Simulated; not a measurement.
# RbO8AuSe2, a composed functional: a self-consistent calculation at fixed positions

Program: an electronic-structure code (development build), plane waves with its own PAW datasets. The cell is a known structure type with other elements put in, at an estimated volume, with no exact symmetry. It was generated, and needn't be a real material.

## Input

Lengths are in Å, energies in eV and positions fractional. Keys for the starting density, mixing and convergence are left out.

```yaml
crystal:
  lattice:
    - [-0.00914773, 5.34876479, 0.01305963]
    - [5.45201937, -2.68382179, 0.01603718]
    - [3.29821086, -0.02230171, -6.73779607]
  atoms:
    - { symbol: Rb, position: [0.504483, 0.009331, 0.511506] }
    - { symbol: O, position: [0.654496, 0.341517, 0.077194] }
    - { symbol: O, position: [0.33556, 0.6357, 0.923098] }
    - { symbol: Au, position: [0.002056, 0.988041, 0.993484] }
    - { symbol: O, position: [0.355791, 0.234434, 0.791223] }
    - { symbol: O, position: [0.103021, 0.726959, 0.229569] }
    - { symbol: O, position: [0.649291, 0.768203, 0.207515] }
    - { symbol: O, position: [0.85284, 0.201623, 0.785472] }
    - { symbol: Se, position: [0.665678, 0.384817, 0.837859] }
    - { symbol: Se, position: [0.309011, 0.574611, 0.162141] }
    - { symbol: O, position: [0.851911, 0.714948, 0.677035] }
    - { symbol: O, position: [0.149283, 0.309747, 0.324348] }
kpoints:
  mp_grid: { grid: [4, 4, 3], shift: [0.0, 0.5, 0.0] }
magnetization:
  spin_polarized: false
scf:
  occupations: { method: fermi_dirac, width: 0.1184 }
  lower_state_search: "off"
hamiltonian:
  pseudopotentials: { kind: paw }
  xc: { exchange: { rpbe: 0.13, b88: 0.87 }, correlation: lda }
basis:
  ecutwfc: 420
```

## Result

- Free energy: -32235.4872 eV per cell, -2686.2906 eV per atom (its zero depends on the PAW datasets)
- Energy extrapolated to zero smearing: -32235.4853 eV per cell
- Valence electrons: 108
- k-points at the start of the run: 24
- Spin: not polarised

Electrons near each atom are the smooth valence density's integral over a sphere (radii in Å: Rb 1.40, O 0.95, Au 1.40, Se 1.40). The spheres may overlap, only waves up to 11 Å⁻¹ are summed, and the values aren't ionic charges.

| Atom | Electrons |
|---|---|
| Rb 1 | 7.46 |
| O 2 | 5.68 |
| O 3 | 5.71 |
| Au 4 | 18.02 |
| O 5 | 5.90 |
| O 6 | 5.57 |
| O 7 | 5.68 |
| O 8 | 5.60 |
| Se 9 | 17.28 |
| Se 10 | 18.06 |
| O 11 | 5.69 |
| O 12 | 6.14 |

Long-wave Fourier components of the smooth valence density, as its integral over the cell times exp(-iG·r), in electrons:

| h k l | d, Å | Re | Im |
|---|---|---|---|
| 0 0 1 | 6.751 | 34.4 | 1.14 |
| 0 1 1 | 5.184 | 13.7 | 4.61 |
| 0 1 0 | 4.903 | -7.56 | -1.94 |
| 1 -1 0 | 4.697 | 8.47 | -0.20 |
| 1 0 0 | 4.694 | -0.65 | 0.08 |
| 1 -1 -1 | 4.311 | -9.93 | -1.24 |
| 1 0 1 | 4.286 | -15.3 | -2.71 |
| 0 1 2 | 3.611 | 44.0 | 2.44 |
| 1 0 -1 | 3.530 | 25.1 | 1.89 |
| 1 -1 1 | 3.520 | 32.6 | 0.03 |
| 0 0 2 | 3.376 | -10.2 | 1.19 |
| 0 1 -1 | 3.336 | -22.1 | -5.33 |
| 1 -1 -2 | 3.069 | -3.11 | -1.77 |
| 1 0 2 | 3.052 | 0.85 | 0.21 |

This state isn't known to be the ground state.
